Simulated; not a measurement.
# C4K2Cu2, HSE06: a self-consistent calculation at fixed positions

Program: an electronic-structure code (development build), plane waves with its own PAW datasets. The cell is strained, with displaced atoms. It was generated, and needn't be a real material.

## Input

Lengths are in Å, energies in eV and positions fractional. Keys for the starting density, mixing and convergence are left out.

```yaml
crystal:
  lattice:
    - [5.12673, -0.214718, 0.206667]
    - [-0.214718, 4.972196, -0.033069]
    - [0.320234, -0.05124, 7.80506]
  atoms:
    - { symbol: C, position: [0.106731, 0.489679, 0.503328] }
    - { symbol: C, position: [0.50414, 0.126531, 0.002882] }
    - { symbol: C, position: [0.875977, 0.504465, 0.498071] }
    - { symbol: C, position: [0.501513, 0.874547, 0.006183] }
    - { symbol: K, position: [0.99684, 0.00557, 0.261083] }
    - { symbol: K, position: [0.985658, 0.007493, 0.758619] }
    - { symbol: Cu, position: [0.497643, 0.491309, 0.994856] }
    - { symbol: Cu, position: [0.49784, 0.498608, 0.50114] }
kpoints:
  mp_grid: { grid: [2, 2, 2], shift: [0, 0, 0] }
magnetization:
  spin_polarized: false
scf:
  occupations: { method: fermi_dirac, width: 0.0528 }
hamiltonian:
  pseudopotentials: { kind: paw }
  xc: hse06
basis:
  ecutwfc: 420
```

## Result

The hybrid ran on the mesh above. Its free energy and density were then corrected to a 4×4×3 mesh, by adding the change that a PBE run showed between the two meshes.

- Free energy: -17326.9730 eV per cell, -2165.8716 eV per atom (its zero depends on the PAW datasets)
- Valence electrons: 72
- k-points at the start of the run: 8
- Spin: not polarised

Electrons near each atom are the smooth valence density's integral over a sphere (radii in Å: C 1.06, K 1.40, Cu 1.40). The spheres may overlap, only waves up to 11 Å⁻¹ are summed, and the values aren't ionic charges.

| Atom | Electrons |
|---|---|
| C 1 | 4.35 |
| C 2 | 4.32 |
| C 3 | 4.39 |
| C 4 | 4.25 |
| K 5 | 7.81 |
| K 6 | 7.80 |
| Cu 7 | 18.93 |
| Cu 8 | 18.62 |

Long-wave Fourier components of the smooth valence density, as its integral over the cell times exp(-iG·r), in electrons:

| h k l | d, Å | Re | Im |
|---|---|---|---|
| 0 0 1 | 7.786 | -0.14 | 0.53 |
| 1 0 0 | 5.100 | -22.1 | 0.69 |
| 0 1 0 | 4.959 | -22.3 | -1.79 |
| 1 0 1 | 4.433 | -11.8 | -0.61 |
| 0 1 -1 | 4.198 | 10.5 | 0.14 |
| 0 1 1 | 4.167 | 10.8 | -1.44 |
| 1 0 -1 | 4.117 | -10.6 | 0.33 |
| 0 0 2 | 3.893 | 31.8 | 1.93 |
| 1 -1 0 | 3.715 | 35.3 | 0.48 |
| 1 -1 1 | 3.441 | -0.53 | 0.17 |
| 1 1 0 | 3.414 | 34.0 | 1.34 |
| 1 -1 -1 | 3.272 | 0.39 | -1.12 |
| 1 0 2 | 3.222 | -42.1 | 0.11 |
| 1 1 1 | 3.184 | -0.13 | 1.76 |

This state isn't known to be the ground state.
